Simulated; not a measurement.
# AsSc, PBE: a self-consistent calculation at fixed positions

Program: an electronic-structure code (development build), plane waves with its own PAW datasets. The cell is a known structure type with other elements put in, at an estimated volume. It was generated, and needn't be a real material.

## Input

Lengths are in Å, energies in eV and positions fractional. Keys for the starting density, mixing and convergence are left out.

```yaml
crystal:
  lattice:
    - [0.0, 2.729146, 2.729146]
    - [2.729146, 0.0, 2.729146]
    - [2.729146, 2.729146, 0.0]
  atoms:
    - { symbol: As, position: [0.5, 0.5, 0.5] }
    - { symbol: Sc, position: [0.0, 0.0, 0.0] }
kpoints:
  mp_grid: { grid: [6, 6, 6], shift: [0.0, 0.0, 0.0] }
magnetization:
  spin_polarized: false
scf:
  occupations: { method: fermi_dirac }
  lower_state_search: "off"
hamiltonian:
  pseudopotentials: { kind: paw }
  xc: pbe
basis:
  ecutwfc: 420
```

## Result

- Free energy: -6994.7076 eV per cell, -3497.3538 eV per atom (its zero depends on the PAW datasets)
- Energy extrapolated to zero smearing: -6994.7013 eV per cell
- Valence electrons: 26
- k-points at the start of the run: 16
- Spin: not polarised

Electrons near each atom are the smooth valence density's integral over a sphere (radii in Å: As 1.40, Sc 1.40). The spheres may overlap, only waves up to 11 Å⁻¹ are summed, and the values aren't ionic charges.

| Atom | Electrons |
|---|---|
| As 1 | 14.32 |
| Sc 2 | 9.56 |

Long-wave Fourier components of the smooth valence density, as its integral over the cell times exp(-iG·r), in electrons:

| h k l | d, Å | Re | Im |
|---|---|---|---|
| 0 0 1 | 3.151 | -3.90 | 0.00 |
| 0 1 0 | 3.151 | -3.90 | 0.00 |
| 1 0 0 | 3.151 | -3.90 | 0.00 |
| 1 1 1 | 3.151 | -3.90 | 0.00 |
| 0 1 1 | 2.729 | 15.2 | 0.00 |
| 1 0 1 | 2.729 | 15.2 | 0.00 |
| 1 1 0 | 2.729 | 15.2 | 0.00 |
| 0 1 -1 | 1.930 | 10.7 | 0.00 |
| 1 0 -1 | 1.930 | 10.7 | 0.00 |
| 1 1 2 | 1.930 | 10.7 | 0.00 |
| 1 2 1 | 1.930 | 10.7 | 0.00 |
| 1 -1 0 | 1.930 | 10.7 | 0.00 |
| 2 1 1 | 1.930 | 10.7 | 0.00 |
| 0 1 2 | 1.646 | -2.71 | 0.00 |

This state isn't known to be the ground state.
